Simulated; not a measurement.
# Cd2Pr2, HSE06: a self-consistent calculation at fixed positions

Program: an electronic-structure code (development build), plane waves with its own PAW datasets. The cell is a known structure type with other elements put in, at an estimated volume. It was generated, and needn't be a real material.

## Input

Lengths are in Å, energies in eV and positions fractional. Keys for the starting density, mixing and convergence are left out.

```yaml
crystal:
  lattice:
    - [4.45072323, 0.0, 0.0]
    - [-2.22536161, 3.85444047, 0.0]
    - [0.0, 0.0, 7.28584405]
  atoms:
    - { symbol: Cd, position: [0.33333, 0.66667, 0.0] }
    - { symbol: Cd, position: [0.66666, 0.33333, 0.5] }
    - { symbol: Pr, position: [0.33333, 0.66667, 0.385], spin: 2.0 }
    - { symbol: Pr, position: [0.66666, 0.33333, 0.885], spin: 2.0 }
kpoints:
  mp_grid: { grid: [5, 5, 3], shift: [0, 0, 0] }
magnetization:
  spin_polarized: true
scf:
  occupations: { method: fermi_dirac }
hamiltonian:
  pseudopotentials: { kind: paw }
  xc: hse06
basis:
  ecutwfc: 420
```

## Result

- Free energy: -30386.8937 eV per cell, -7596.7234 eV per atom (its zero depends on the PAW datasets)
- Energy extrapolated to zero smearing: -30386.8504 eV per cell
- Valence electrons: 66
- k-points at the start of the run: 10
- Spin: collinear
- Total spin moment of the cell: about 6.0 μB

Electrons near each atom are the smooth valence density's integral over a sphere (radii in Å: Cd 1.40, Pr 1.40). The spheres may overlap, only waves up to 11 Å⁻¹ are summed, and the values aren't ionic charges. The spin moments are the program's own, from other spheres that don't overlap.

| Atom | Electrons | Spin moment, μB |
|---|---|---|
| Cd 1 | 19.14 | 0.09 |
| Cd 2 | 19.14 | 0.09 |
| Pr 3 | 10.54 | 2.18 |
| Pr 4 | 10.54 | 2.18 |

Long-wave Fourier components of the smooth valence density, as its integral over the cell times exp(-iG·r), in electrons:

| h k l | d, Å | Re | Im |
|---|---|---|---|
| 1 0 0 | 3.854 | -22.9 | 0.00 |
| 1 -1 0 | 3.854 | -22.9 | 0.00 |
| 0 1 0 | 3.854 | -22.9 | 0.00 |
| 0 0 2 | 3.643 | 31.9 | 13.8 |
| 1 0 1 | 3.407 | -7.42 | -16.7 |
| 1 0 -1 | 3.407 | 7.42 | -16.7 |
| 1 -1 1 | 3.407 | 7.41 | 16.8 |
| 1 -1 -1 | 3.407 | -7.41 | 16.8 |
| 0 1 1 | 3.407 | 7.42 | 16.7 |
| 0 1 -1 | 3.407 | -7.42 | 16.7 |
| 0 1 2 | 2.648 | -12.8 | -4.66 |
| 0 1 -2 | 2.648 | -12.8 | 4.66 |
| 1 0 2 | 2.648 | -12.8 | -4.66 |
| 1 0 -2 | 2.648 | -12.8 | 4.66 |

This state isn't known to be the ground state. A hybrid can settle in a wrong state on a partly filled d or f shell, so these values are doubtful.
